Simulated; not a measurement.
# Mo4Se8Ga, a composed functional: a self-consistent calculation at fixed positions

Program: an electronic-structure code (development build), plane waves with its own PAW datasets. The cell matches entry 4003994 of the Crystallography Open Database, at 0.972 times its volume per atom.

## Input

Lengths are in Å, energies in eV and positions fractional. Keys for the starting density, mixing and convergence are left out.

```yaml
crystal:
  lattice:
    - [0.0, 5.05262735, 5.05262735]
    - [5.05262735, 0.0, 5.05262735]
    - [5.05262735, 5.05262735, 0.0]
  atoms:
    - { symbol: Mo, position: [0.60083, 0.60083, 0.60083] }
    - { symbol: Mo, position: [0.19751, 0.60083, 0.60083] }
    - { symbol: Mo, position: [0.60083, 0.60083, 0.19751] }
    - { symbol: Mo, position: [0.60083, 0.19751, 0.60083] }
    - { symbol: Se, position: [0.36393, 0.36393, 0.36393] }
    - { symbol: Se, position: [0.90821, 0.36393, 0.36393] }
    - { symbol: Se, position: [0.36393, 0.36393, 0.90821] }
    - { symbol: Se, position: [0.36393, 0.90821, 0.36393] }
    - { symbol: Se, position: [0.86354, 0.86354, 0.86354] }
    - { symbol: Se, position: [0.40938, 0.86354, 0.86354] }
    - { symbol: Se, position: [0.86354, 0.86354, 0.40938] }
    - { symbol: Se, position: [0.86354, 0.40938, 0.86354] }
    - { symbol: Ga, position: [0.0, 0.0, 0.0] }
kpoints:
  mp_grid: { grid: [3, 3, 3], shift: [0.0, 0.0, 0.0] }
magnetization:
  spin_polarized: false
scf:
  occupations: { method: fermi_dirac }
  lower_state_search: "off"
hamiltonian:
  pseudopotentials: { kind: paw }
  xc:
    exchange: { pbe: { weight: 1.0, kappa: 0.574, mu: 0.184 } }
    correlation: lyp
basis:
  ecutwfc: 420
```

## Result

- Free energy: -67052.3576 eV per cell, -5157.8737 eV per atom (its zero depends on the PAW datasets)
- Energy extrapolated to zero smearing: -67052.2374 eV per cell
- Valence electrons: 197
- k-points at the start of the run: 4
- Spin: not polarised

Electrons near each atom are the smooth valence density's integral over a sphere (radii in Å: Mo 1.40, Se 1.40, Ga 1.40). The spheres may overlap, only waves up to 11 Å⁻¹ are summed, and the values aren't ionic charges.

| Atom | Electrons |
|---|---|
| Mo 1 | 12.91 |
| Mo 2 | 12.91 |
| Mo 3 | 12.91 |
| Mo 4 | 12.91 |
| Se 5 | 15.34 |
| Se 6 | 15.34 |
| Se 7 | 15.34 |
| Se 8 | 15.34 |
| Se 9 | 15.20 |
| Se 10 | 15.20 |
| Se 11 | 15.20 |
| Se 12 | 15.20 |
| Ga 13 | 12.30 |

Long-wave Fourier components of the smooth valence density, as its integral over the cell times exp(-iG·r), in electrons:

| h k l | d, Å | Re | Im |
|---|---|---|---|
| 0 0 1 | 5.834 | -13.3 | 9.86 |
| 0 1 0 | 5.834 | -13.3 | 9.86 |
| 1 0 0 | 5.834 | -13.3 | 9.86 |
| 1 1 1 | 5.834 | -13.3 | -9.86 |
| 0 1 1 | 5.053 | 9.01 | 0.00 |
| 1 0 1 | 5.053 | 9.01 | 0.00 |
| 1 1 0 | 5.053 | 9.01 | 0.00 |
| 1 2 1 | 3.573 | 15.0 | 0.00 |
| 2 1 1 | 3.573 | 15.0 | 0.00 |
| 0 1 -1 | 3.573 | 15.0 | 0.00 |
| 1 0 -1 | 3.573 | 15.0 | 0.00 |
| 1 1 2 | 3.573 | 15.0 | 0.00 |
| 1 -1 0 | 3.573 | 15.0 | 0.00 |
| 1 2 2 | 3.047 | 15.7 | -10.3 |

This state isn't known to be the ground state.
